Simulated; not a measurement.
# O4Cr2, r2SCAN0: a self-consistent calculation at fixed positions

Program: an electronic-structure code (development build), plane waves with its own PAW datasets. The cell is a known structure type with other elements put in, at an estimated volume. It was generated, and needn't be a real material.

## Input

Lengths are in Å, energies in eV and positions fractional. Keys for the starting density, mixing and convergence are left out.

```yaml
crystal:
  lattice:
    - [4.489177, 0.0, 0.0]
    - [0.0, 4.489177, 0.0]
    - [0.0, 0.0, 2.894836]
  atoms:
    - { symbol: O, position: [0.3053, 0.3053, 0.0] }
    - { symbol: O, position: [0.1947, 0.8053, 0.5] }
    - { symbol: O, position: [0.6947, 0.6947, 0.0] }
    - { symbol: O, position: [0.8053, 0.1947, 0.5] }
    - { symbol: Cr, position: [0.0, 0.0, 0.0], spin: 3.0 }
    - { symbol: Cr, position: [0.5, 0.5, 0.5], spin: 3.0 }
kpoints:
  mp_grid: { grid: [4, 4, 6], shift: [0, 0, 0] }
magnetization:
  spin_polarized: true
scf:
  occupations: { method: fermi_dirac }
hamiltonian:
  pseudopotentials: { kind: paw }
  xc: r2scan0
basis:
  ecutwfc: 500
```

## Result

- Free energy: -9036.2330 eV per cell, -1506.0388 eV per atom (its zero depends on the PAW datasets)
- Energy extrapolated to zero smearing: -9036.2308 eV per cell
- Valence electrons: 52
- k-points at the start of the run: 24
- Spin: collinear
- Total spin moment of the cell: about 4.0 μB

Electrons near each atom are the smooth valence density's integral over a sphere (radii in Å: O 0.95, Cr 1.40). The spheres may overlap, only waves up to 11 Å⁻¹ are summed, and the values aren't ionic charges. The spin moments are the program's own, from other spheres that don't overlap.

| Atom | Electrons | Spin moment, μB |
|---|---|---|
| O 1 | 5.79 | -0.17 |
| O 2 | 5.79 | -0.17 |
| O 3 | 5.79 | -0.17 |
| O 4 | 5.79 | -0.17 |
| Cr 5 | 14.50 | 1.96 |
| Cr 6 | 14.50 | 1.96 |

Long-wave Fourier components of the smooth valence density, as its integral over the cell times exp(-iG·r), in electrons:

| h k l | d, Å | Re | Im |
|---|---|---|---|
| 1 1 0 | 3.174 | 21.0 | 0.00 |
| 1 -1 0 | 3.174 | 21.0 | 0.00 |
| 0 1 1 | 2.433 | 10.4 | 0.00 |
| 0 1 -1 | 2.433 | 10.4 | 0.00 |
| 1 0 1 | 2.433 | 10.4 | 0.00 |
| 1 0 -1 | 2.433 | 10.4 | 0.00 |
| 0 2 0 | 2.245 | 3.96 | 0.00 |
| 2 0 0 | 2.245 | 3.96 | 0.00 |
| 1 1 1 | 2.139 | -11.7 | 0.00 |
| 1 1 -1 | 2.139 | -11.7 | 0.00 |
| 1 -1 1 | 2.139 | 11.7 | 0.00 |
| 1 -1 -1 | 2.139 | 11.7 | 0.00 |
| 1 2 0 | 2.008 | 7.40 | 0.00 |
| 1 -2 0 | 2.008 | -7.40 | 0.00 |

This state isn't known to be the ground state. A hybrid can settle in a wrong state on a partly filled d or f shell, so these values are doubtful.
